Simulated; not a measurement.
# Ag2Ge2Y, a composed functional: a self-consistent calculation at fixed positions

Program: an electronic-structure code (development build), plane waves with its own PAW datasets. The cell is a known structure type with other elements put in, then strained and with its atoms displaced. It was generated, and needn't be a real material.

## Input

Lengths are in Å, energies in eV and positions fractional. Keys for the starting density, mixing and convergence are left out.

```yaml
crystal:
  lattice:
    - [0.033635, 4.395369, 0.000592]
    - [4.386729, 0.033635, -0.044673]
    - [2.266565, 2.213755, -5.493067]
  atoms:
    - { symbol: Ag, position: [0.740241, 0.292629, 0.512473] }
    - { symbol: Ag, position: [0.21637, 0.719042, 0.504749] }
    - { symbol: Ge, position: [0.374066, 0.41215, 0.214839] }
    - { symbol: Ge, position: [0.585709, 0.663298, 0.785333] }
    - { symbol: "Y", position: [0.046686, 0.996776, 0.983686] }
kpoints:
  mp_grid: { grid: [5, 5, 4], shift: [0.0, 0.0, 0.0] }
magnetization:
  spin_polarized: false
scf:
  occupations: { method: methfessel_paxton, width: 0.2711 }
  lower_state_search: "off"
hamiltonian:
  pseudopotentials: { kind: paw }
  xc: { exchange: slater, correlation: lyp }
basis:
  ecutwfc: 420
```

## Result

- Free energy: -26866.0265 eV per cell, -5373.2053 eV per atom (its zero depends on the PAW datasets)
- Energy extrapolated to zero smearing: -26866.0246 eV per cell
- Valence electrons: 77
- k-points at the start of the run: 51
- Spin: not polarised

Electrons near each atom are the smooth valence density's integral over a sphere (radii in Å: Ag 1.40, Ge 1.40, Y 1.40). The spheres may overlap, only waves up to 11 Å⁻¹ are summed, and the values aren't ionic charges.

| Atom | Electrons |
|---|---|
| Ag 1 | 18.14 |
| Ag 2 | 18.14 |
| Ge 3 | 13.03 |
| Ge 4 | 13.09 |
| Y 5 | 8.74 |

Long-wave Fourier components of the smooth valence density, as its integral over the cell times exp(-iG·r), in electrons:

| h k l | d, Å | Re | Im |
|---|---|---|---|
| 0 0 1 | 5.470 | -19.5 | 2.65 |
| 0 1 1 | 4.100 | -4.02 | 4.68 |
| 1 0 0 | 4.079 | -8.67 | -3.97 |
| 1 0 1 | 4.077 | -13.4 | -3.78 |
| 0 1 0 | 4.042 | -15.3 | 4.11 |
| 1 1 1 | 3.128 | 0.37 | -4.24 |
| 1 -1 0 | 3.081 | -1.81 | 0.89 |
| 0 1 2 | 2.833 | 4.12 | 0.62 |
| 1 0 -1 | 2.807 | 11.1 | -1.10 |
| 1 0 2 | 2.806 | 15.9 | 0.68 |
| 0 1 -1 | 2.776 | 19.2 | -2.60 |
| 0 0 2 | 2.735 | 11.2 | -1.55 |
| 1 1 2 | 2.733 | 32.4 | -1.14 |
| 1 -1 -1 | 2.701 | 32.1 | 5.48 |

This state isn't known to be the ground state.
